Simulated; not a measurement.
# Rh9Ce3, a composed functional: a self-consistent calculation at fixed positions

Program: an electronic-structure code (development build), plane waves with its own PAW datasets. The cell is disordered. It was generated, and needn't be a real material.

## Input

Lengths are in Å, energies in eV and positions fractional. Keys for the starting density, mixing and convergence are left out.

```yaml
crystal:
  lattice:
    - [6.039109, 0.288617, 0.907632]
    - [0.155231, 5.150992, -0.174994]
    - [0.146292, 0.50051, 7.028595]
  atoms:
    - { symbol: Rh, position: [0.326387, 0.456823, 0.530203] }
    - { symbol: Rh, position: [0.408774, 0.311452, 0.877889] }
    - { symbol: Rh, position: [0.276471, 0.27315, 0.225663] }
    - { symbol: Rh, position: [0.312523, 0.798441, 0.27724] }
    - { symbol: Rh, position: [0.993081, 0.619001, 0.171154] }
    - { symbol: Rh, position: [0.925512, 0.607464, 0.525838] }
    - { symbol: Rh, position: [0.015794, 0.317038, 0.8403] }
    - { symbol: Rh, position: [0.061844, 0.105915, 0.526939] }
    - { symbol: Ce, position: [0.225125, 0.818003, 0.824205] }
    - { symbol: Ce, position: [0.810974, 0.133694, 0.205525] }
    - { symbol: Ce, position: [0.712831, 0.748464, 0.900068] }
    - { symbol: Rh, position: [0.647838, 0.106634, 0.601324] }
kpoints:
  mp_grid: { grid: [3, 4, 3], shift: [0.5, 0.0, 0.5] }
magnetization:
  spin_polarized: false
scf:
  occupations: { method: fermi_dirac, width: 0.0119 }
  lower_state_search: "off"
hamiltonian:
  pseudopotentials: { kind: paw }
  xc: { exchange: { rpw86: 0.29, b88: 0.71 }, correlation: pbesol }
basis:
  ecutwfc: 420
```

## Result

- Free energy: -77789.5473 eV per cell, -6482.4623 eV per atom (its zero depends on the PAW datasets)
- Energy extrapolated to zero smearing: -77789.5434 eV per cell
- Valence electrons: 189
- k-points at the start of the run: 19
- Spin: not polarised

Electrons near each atom are the smooth valence density's integral over a sphere (radii in Å: Rh 1.40, Ce 1.40). The spheres may overlap, only waves up to 11 Å⁻¹ are summed, and the values aren't ionic charges.

| Atom | Electrons |
|---|---|
| Rh 1 | 16.54 |
| Rh 2 | 16.55 |
| Rh 3 | 16.62 |
| Rh 4 | 16.39 |
| Rh 5 | 16.67 |
| Rh 6 | 16.36 |
| Rh 7 | 16.59 |
| Rh 8 | 16.65 |
| Ce 9 | 9.66 |
| Ce 10 | 9.53 |
| Ce 11 | 9.61 |
| Rh 12 | 16.36 |

Long-wave Fourier components of the smooth valence density, as its integral over the cell times exp(-iG·r), in electrons:

| h k l | d, Å | Re | Im |
|---|---|---|---|
| 0 0 1 | 6.941 | -16.6 | 1.99 |
| 1 0 0 | 6.009 | 23.2 | -29.4 |
| 0 1 0 | 5.141 | -13.1 | -20.0 |
| 1 0 1 | 4.981 | -20.3 | -4.96 |
| 1 0 -1 | 4.204 | 8.60 | 6.23 |
| 0 1 1 | 4.183 | 11.3 | 2.27 |
| 0 1 -1 | 4.081 | -22.2 | 1.41 |
| 1 1 0 | 4.042 | -18.1 | 21.5 |
| 1 -1 0 | 3.784 | -1.09 | 4.58 |
| 1 1 1 | 3.717 | -10.7 | -6.65 |
| 0 0 2 | 3.470 | -3.08 | -3.51 |
| 1 -1 1 | 3.453 | -5.39 | 2.44 |
| 1 1 -1 | 3.305 | -8.91 | -5.93 |
| 1 0 2 | 3.254 | 19.6 | 5.69 |

This state isn't known to be the ground state.
